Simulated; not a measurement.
# LiAl17N18, PBE: a self-consistent calculation at fixed positions

Program: an electronic-structure code (development build), plane waves with its own PAW datasets. The cell is a crystal's, with a point defect. It was generated, and needn't be a real material.

## Input

Lengths are in Å, energies in eV and positions fractional. Keys for the starting density, mixing and convergence are left out.

```yaml
crystal:
  lattice:
    - [9.42279783, 0.0, 0.0]
    - [-4.71139892, 8.1603823, 0.0]
    - [0.0, 0.0, 5.07260617]
  atoms:
    - { symbol: Li, position: [0.111111111, 0.888888889, 0.0] }
    - { symbol: Al, position: [0.111111111, 0.222222222, 0.0] }
    - { symbol: Al, position: [0.111111111, 0.555555556, 0.0] }
    - { symbol: Al, position: [0.444444444, 0.888888889, 0.0] }
    - { symbol: Al, position: [0.444444444, 0.222222222, 0.0] }
    - { symbol: Al, position: [0.444444444, 0.555555556, 0.0] }
    - { symbol: Al, position: [0.777777778, 0.888888889, 0.0] }
    - { symbol: Al, position: [0.777777778, 0.222222222, 0.0] }
    - { symbol: Al, position: [0.777777778, 0.555555556, 0.0] }
    - { symbol: Al, position: [0.222222222, 0.777777778, 0.5] }
    - { symbol: Al, position: [0.222222222, 0.111111111, 0.5] }
    - { symbol: Al, position: [0.222222222, 0.444444444, 0.5] }
    - { symbol: Al, position: [0.555555556, 0.777777778, 0.5] }
    - { symbol: Al, position: [0.555555556, 0.111111111, 0.5] }
    - { symbol: Al, position: [0.555555556, 0.444444444, 0.5] }
    - { symbol: Al, position: [0.888888889, 0.777777778, 0.5] }
    - { symbol: Al, position: [0.888888889, 0.111111111, 0.5] }
    - { symbol: Al, position: [0.888888889, 0.444444444, 0.5] }
    - { symbol: "N", position: [0.111111111, 0.888888889, 0.379], spin: 0.5 }
    - { symbol: "N", position: [0.111111111, 0.222222222, 0.379] }
    - { symbol: "N", position: [0.111111111, 0.555555556, 0.379] }
    - { symbol: "N", position: [0.444444444, 0.888888889, 0.379] }
    - { symbol: "N", position: [0.444444444, 0.222222222, 0.379] }
    - { symbol: "N", position: [0.444444444, 0.555555556, 0.379] }
    - { symbol: "N", position: [0.777777778, 0.888888889, 0.379] }
    - { symbol: "N", position: [0.777777778, 0.222222222, 0.379] }
    - { symbol: "N", position: [0.777777778, 0.555555556, 0.379] }
    - { symbol: "N", position: [0.222222222, 0.777777778, 0.879], spin: 0.5 }
    - { symbol: "N", position: [0.222222222, 0.111111111, 0.879], spin: 0.5 }
    - { symbol: "N", position: [0.222222222, 0.444444444, 0.879] }
    - { symbol: "N", position: [0.555555556, 0.777777778, 0.879] }
    - { symbol: "N", position: [0.555555556, 0.111111111, 0.879] }
    - { symbol: "N", position: [0.555555556, 0.444444444, 0.879] }
    - { symbol: "N", position: [0.888888889, 0.777777778, 0.879], spin: 0.5 }
    - { symbol: "N", position: [0.888888889, 0.111111111, 0.879] }
    - { symbol: "N", position: [0.888888889, 0.444444444, 0.879] }
kpoints:
  mp_grid: { grid: [3, 3, 4], shift: [0.0, 0.0, 0.5] }
magnetization:
  spin_polarized: true
scf:
  occupations: { method: fermi_dirac }
hamiltonian:
  pseudopotentials: { kind: paw }
  xc: pbe
basis:
  ecutwfc: 420
```

## Result

- Free energy: -16297.6499 eV per cell, -452.7125 eV per atom (its zero depends on the PAW datasets)
- Energy extrapolated to zero smearing: -16297.5665 eV per cell
- Valence electrons: 144
- k-points at the start of the run: 8
- Spin: collinear
- Total spin moment of the cell: about 1.9 μB

Electrons near each atom are the smooth valence density's integral over a sphere (radii in Å: Li 1.40, Al 1.40, N 1.02). The spheres may overlap, only waves up to 11 Å⁻¹ are summed, and the values aren't ionic charges. The spin moments are the program's own, from other spheres that don't overlap.

| Atom | Electrons | Spin moment, μB |
|---|---|---|
| Li 1 | 4.09 | 0.03 |
| Al 2 | 3.25 | 0.00 |
| Al 3 | 3.25 | 0.00 |
| Al 4 | 3.25 | 0.00 |
| Al 5 | 3.25 | 0.00 |
| Al 6 | 3.26 | 0.00 |
| Al 7 | 3.25 | 0.00 |
| Al 8 | 3.26 | 0.00 |
| Al 9 | 3.25 | 0.00 |
| Al 10 | 3.24 | 0.00 |
| Al 11 | 3.24 | 0.00 |
| Al 12 | 3.26 | 0.00 |
| Al 13 | 3.26 | 0.00 |
| Al 14 | 3.26 | 0.00 |
| Al 15 | 3.26 | 0.00 |
| Al 16 | 3.24 | 0.00 |
| Al 17 | 3.26 | 0.00 |
| Al 18 | 3.26 | 0.00 |
| N 19 | 4.95 | 0.36 |
| N 20 | 5.13 | 0.01 |
| N 21 | 5.13 | 0.01 |
| N 22 | 5.13 | 0.01 |
| N 23 | 5.13 | 0.01 |
| N 24 | 5.13 | 0.00 |
| N 25 | 5.13 | 0.01 |
| N 26 | 5.13 | 0.00 |
| N 27 | 5.13 | 0.01 |
| N 28 | 4.97 | 0.26 |
| N 29 | 4.97 | 0.26 |
| N 30 | 5.12 | 0.04 |
| N 31 | 5.12 | 0.04 |
| N 32 | 5.13 | 0.01 |
| N 33 | 5.12 | 0.04 |
| N 34 | 4.97 | 0.26 |
| N 35 | 5.13 | 0.01 |
| N 36 | 5.13 | 0.01 |

Long-wave Fourier components of the smooth valence density, as its integral over the cell times exp(-iG·r), in electrons:

| h k l | d, Å | Re | Im |
|---|---|---|---|
| 1 0 0 | 8.160 | 0.32 | -0.25 |
| 0 1 0 | 8.160 | 0.32 | 0.25 |
| 1 -1 0 | 8.160 | 0.05 | -0.40 |
| 0 0 1 | 5.073 | 0.82 | 0.00 |
| 1 1 0 | 4.711 | 0.88 | 0.00 |
| 1 -2 0 | 4.711 | -0.44 | -0.76 |
| 2 -1 0 | 4.711 | -0.44 | -0.76 |
| 0 1 1 | 4.308 | 0.81 | 0.68 |
| 0 1 -1 | 4.308 | 0.81 | 0.64 |
| 1 0 1 | 4.308 | 0.81 | -0.64 |
| 1 0 -1 | 4.308 | 0.81 | -0.68 |
| 1 -1 1 | 4.308 | 0.18 | -1.04 |
| 1 -1 -1 | 4.308 | 0.14 | -1.02 |
| 2 0 0 | 4.080 | 0.20 | -0.99 |

This state isn't known to be the ground state.
